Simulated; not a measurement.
# FAu2Si2, PBE0: a self-consistent calculation at fixed positions

Program: an electronic-structure code (development build), plane waves with its own PAW datasets. The cell is a known structure type with other elements put in, at an estimated volume. It was generated, and needn't be a real material.

## Input

Lengths are in Å, energies in eV and positions fractional. Keys for the starting density, mixing and convergence are left out.

```yaml
crystal:
  lattice:
    - [0.0, 4.019259, 0.0]
    - [4.019259, 0.0, 0.0]
    - [2.009629, 2.009629, -4.819612]
  atoms:
    - { symbol: F, position: [0.0, 0.0, 0.0] }
    - { symbol: Au, position: [0.75, 0.25, 0.5] }
    - { symbol: Au, position: [0.25, 0.75, 0.5] }
    - { symbol: Si, position: [0.3312, 0.3312, 0.3376] }
    - { symbol: Si, position: [0.6688, 0.6688, 0.6624] }
kpoints:
  mp_grid: { grid: [3, 3, 3], shift: [0, 0, 0] }
magnetization:
  spin_polarized: false
scf:
  occupations: { method: fermi_dirac, width: 0.0761 }
hamiltonian:
  pseudopotentials: { kind: paw }
  xc: pbe0
basis:
  ecutwfc: 420
```

## Result

The hybrid ran on the mesh above. Its free energy and density were then corrected to a 5×5×4 mesh, by adding the change that a PBE run showed between the two meshes.

- Free energy: -28371.1056 eV per cell, -5674.2211 eV per atom (its zero depends on the PAW datasets)
- Valence electrons: 53
- k-points at the start of the run: 6
- Spin: not polarised

Electrons near each atom are the smooth valence density's integral over a sphere (radii in Å: F 0.96, Au 1.40, Si 1.40). The spheres may overlap, only waves up to 11 Å⁻¹ are summed, and the values aren't ionic charges.

| Atom | Electrons |
|---|---|
| F 1 | 6.66 |
| Au 2 | 18.78 |
| Au 3 | 18.78 |
| Si 4 | 4.90 |
| Si 5 | 4.90 |

Long-wave Fourier components of the smooth valence density, as its integral over the cell times exp(-iG·r), in electrons:

| h k l | d, Å | Re | Im |
|---|---|---|---|
| 0 0 1 | 4.820 | -26.8 | 0.00 |
| 0 1 0 | 3.710 | 4.53 | 0.00 |
| 1 0 0 | 3.710 | 4.53 | 0.00 |
| 0 1 1 | 3.710 | 4.53 | 0.00 |
| 1 0 1 | 3.710 | 4.53 | 0.00 |
| 1 1 1 | 2.842 | -15.0 | 0.00 |
| 1 -1 0 | 2.842 | -15.0 | 0.00 |
| 0 1 2 | 2.510 | 6.13 | 0.00 |
| 0 1 -1 | 2.510 | 6.13 | 0.00 |
| 1 0 2 | 2.510 | 6.13 | 0.00 |
| 1 0 -1 | 2.510 | 6.13 | 0.00 |
| 1 1 0 | 2.448 | 23.2 | 0.00 |
| 1 1 2 | 2.448 | 23.2 | 0.00 |
| 1 -1 1 | 2.448 | 23.2 | 0.00 |

This state isn't known to be the ground state.
